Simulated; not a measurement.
# In2Ge2O7, a composed functional: a self-consistent calculation at fixed positions

Program: an electronic-structure code (development build), plane waves with its own PAW datasets. The cell is a known structure type with other elements put in, at an estimated volume, with no exact symmetry. It was generated, and needn't be a real material.

## Input

Lengths are in Å, energies in eV and positions fractional. Keys for the starting density, mixing and convergence are left out.

```yaml
crystal:
  lattice:
    - [3.27005797, 4.26409149, 0.05391186]
    - [3.28937295, -4.27872557, -0.02222768]
    - [1.02753927, -0.04401408, -4.71666698]
  atoms:
    - { symbol: In, position: [0.304883, 0.690167, 0.002321] }
    - { symbol: In, position: [0.688908, 0.321342, 0.986198] }
    - { symbol: Ge, position: [0.23, 0.241126, 0.606323] }
    - { symbol: Ge, position: [0.766578, 0.756786, 0.407346] }
    - { symbol: O, position: [0.987722, 0.996381, 0.50296] }
    - { symbol: O, position: [0.400645, 0.406421, 0.272232] }
    - { symbol: O, position: [0.609826, 0.605825, 0.721383] }
    - { symbol: O, position: [0.400699, 0.071496, 0.789025] }
    - { symbol: O, position: [0.930718, 0.59203, 0.21093] }
    - { symbol: O, position: [0.590395, 0.918526, 0.219012] }
    - { symbol: O, position: [0.085474, 0.40666, 0.790682] }
kpoints:
  mp_grid: { grid: [4, 4, 4], shift: [0.5, 0.0, 0.5] }
magnetization:
  spin_polarized: false
scf:
  occupations: { method: methfessel_paxton, width: 0.1001 }
  lower_state_search: "off"
hamiltonian:
  pseudopotentials: { kind: paw }
  xc: { exchange: { pbe: 0.79, b88: 0.21 }, correlation: vwn5 }
basis:
  ecutwfc: 420
```

## Result

- Free energy: -24009.7789 eV per cell, -2182.7072 eV per atom (its zero depends on the PAW datasets)
- Energy extrapolated to zero smearing: -24009.7789 eV per cell
- Valence electrons: 96
- k-points at the start of the run: 32
- Spin: not polarised

Electrons near each atom are the smooth valence density's integral over a sphere (radii in Å: In 1.40, Ge 1.40, O 0.95). The spheres may overlap, only waves up to 11 Å⁻¹ are summed, and the values aren't ionic charges.

| Atom | Electrons |
|---|---|
| In 1 | 11.78 |
| In 2 | 11.69 |
| Ge 3 | 15.64 |
| Ge 4 | 16.01 |
| O 5 | 5.96 |
| O 6 | 5.89 |
| O 7 | 5.99 |
| O 8 | 5.90 |
| O 9 | 5.89 |
| O 10 | 5.86 |
| O 11 | 5.96 |

Long-wave Fourier components of the smooth valence density, as its integral over the cell times exp(-iG·r), in electrons:

| h k l | d, Å | Re | Im |
|---|---|---|---|
| 0 1 0 | 5.131 | -9.84 | 1.07 |
| 1 0 0 | 5.128 | -7.24 | -0.14 |
| 0 0 1 | 4.721 | -0.91 | 1.45 |
| 1 -1 0 | 4.271 | 14.4 | 0.01 |
| 0 1 1 | 3.829 | 5.38 | -0.32 |
| 1 0 1 | 3.779 | 3.76 | -1.34 |
| 1 0 -1 | 3.232 | -25.1 | -1.73 |
| 1 1 0 | 3.208 | -15.1 | -0.42 |
| 0 1 -1 | 3.203 | -26.8 | -0.88 |
| 1 -1 -1 | 3.196 | -35.6 | -1.82 |
| 1 -1 1 | 3.139 | -34.8 | -0.17 |
| 1 1 1 | 2.954 | 32.9 | -0.89 |
| 1 -2 0 | 2.603 | 8.51 | 0.97 |
| 2 -1 0 | 2.602 | 11.9 | 1.69 |

This state isn't known to be the ground state.
